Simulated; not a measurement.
# Ag3O4FeNi, r2SCAN: a self-consistent calculation at fixed positions

Program: an electronic-structure code (development build), plane waves with its own PAW datasets. The cell is a stack of two films. It was generated, and needn't be a real material.

## Input

Lengths are in Å, energies in eV and positions fractional. Keys for the starting density, mixing and convergence are left out.

```yaml
crystal:
  lattice:
    - [2.793866, 0.064556, 0.039861]
    - [-1.45284, -2.601027, -0.000109]
    - [0.196668, -0.112924, 14.477966]
  atoms:
    - { symbol: Ag, position: [0.467443, 0.788832, 0.362975], spin: 0.0 }
    - { symbol: O, position: [0.113875, 0.094158, 0.071854], spin: 0.0 }
    - { symbol: O, position: [0.466229, 0.770749, 0.219308], spin: 0.0 }
    - { symbol: Fe, position: [0.776228, 0.437974, 0.144029], spin: 4.0 }
    - { symbol: Ni, position: [0.641444, 0.381187, 0.848901], spin: 2.0 }
    - { symbol: O, position: [0.02077, 0.096429, 0.775653], spin: 0.0 }
    - { symbol: O, position: [0.30814, 0.683645, 0.905447], spin: 0.0 }
    - { symbol: Ag, position: [0.337967, 0.729263, 0.656354], spin: 0.0 }
    - { symbol: Ag, position: [0.650684, 0.361795, 0.504647], spin: 0.0 }
kpoints:
  mp_grid: { grid: [7, 7, 2], shift: [0.5, 0.5, 0.5] }
magnetization:
  spin_polarized: true
scf:
  occupations: { method: fermi_dirac }
hamiltonian:
  pseudopotentials: { kind: paw }
  xc: r2scan
basis:
  ecutwfc: 500
```

## Result

- Free energy: -35412.6343 eV per cell, -3934.7371 eV per atom (its zero depends on the PAW datasets)
- Energy extrapolated to zero smearing: -35412.5760 eV per cell
- Valence electrons: 115
- k-points at the start of the run: 49
- Spin: collinear
- Total spin moment of the cell: about 4.9 μB

Electrons near each atom are the smooth valence density's integral over a sphere (radii in Å: Ag 1.40, O 0.95, Fe 1.40, Ni 1.38). The spheres may overlap, only waves up to 11 Å⁻¹ are summed, and the values aren't ionic charges. The spin moments are the program's own, from other spheres that don't overlap.

| Atom | Electrons | Spin moment, μB |
|---|---|---|
| Ag 1 | 18.32 | 0.00 |
| O 2 | 5.65 | 0.29 |
| O 3 | 5.76 | 0.20 |
| Fe 4 | 16.21 | 3.55 |
| Ni 5 | 18.91 | 0.51 |
| O 6 | 5.71 | 0.01 |
| O 7 | 5.68 | -0.03 |
| Ag 8 | 18.17 | -0.01 |
| Ag 9 | 18.32 | 0.00 |

Long-wave Fourier components of the smooth valence density, as its integral over the cell times exp(-iG·r), in electrons:

| h k l | d, Å | Re | Im |
|---|---|---|---|
| 0 0 1 | 14.472 | -8.70 | 4.74 |
| 0 0 2 | 7.236 | -5.74 | 2.22 |
| 0 0 3 | 4.824 | -19.5 | -5.27 |
| 0 0 4 | 3.618 | -29.0 | 0.13 |
| 0 0 5 | 2.894 | -11.3 | -3.51 |
| 0 1 0 | 2.567 | -18.9 | 4.19 |
| 0 1 1 | 2.534 | 3.49 | -13.5 |
| 0 1 -1 | 2.520 | -8.71 | -7.40 |
| 1 -1 0 | 2.500 | -18.5 | -6.86 |
| 1 -1 1 | 2.470 | 13.4 | -7.71 |
| 1 -1 -1 | 2.456 | 2.70 | -10.5 |
| 0 1 2 | 2.432 | -3.25 | -9.94 |
| 0 0 6 | 2.412 | 30.5 | -9.86 |
| 1 0 0 | 2.407 | -26.2 | 9.06 |

This state isn't known to be the ground state.
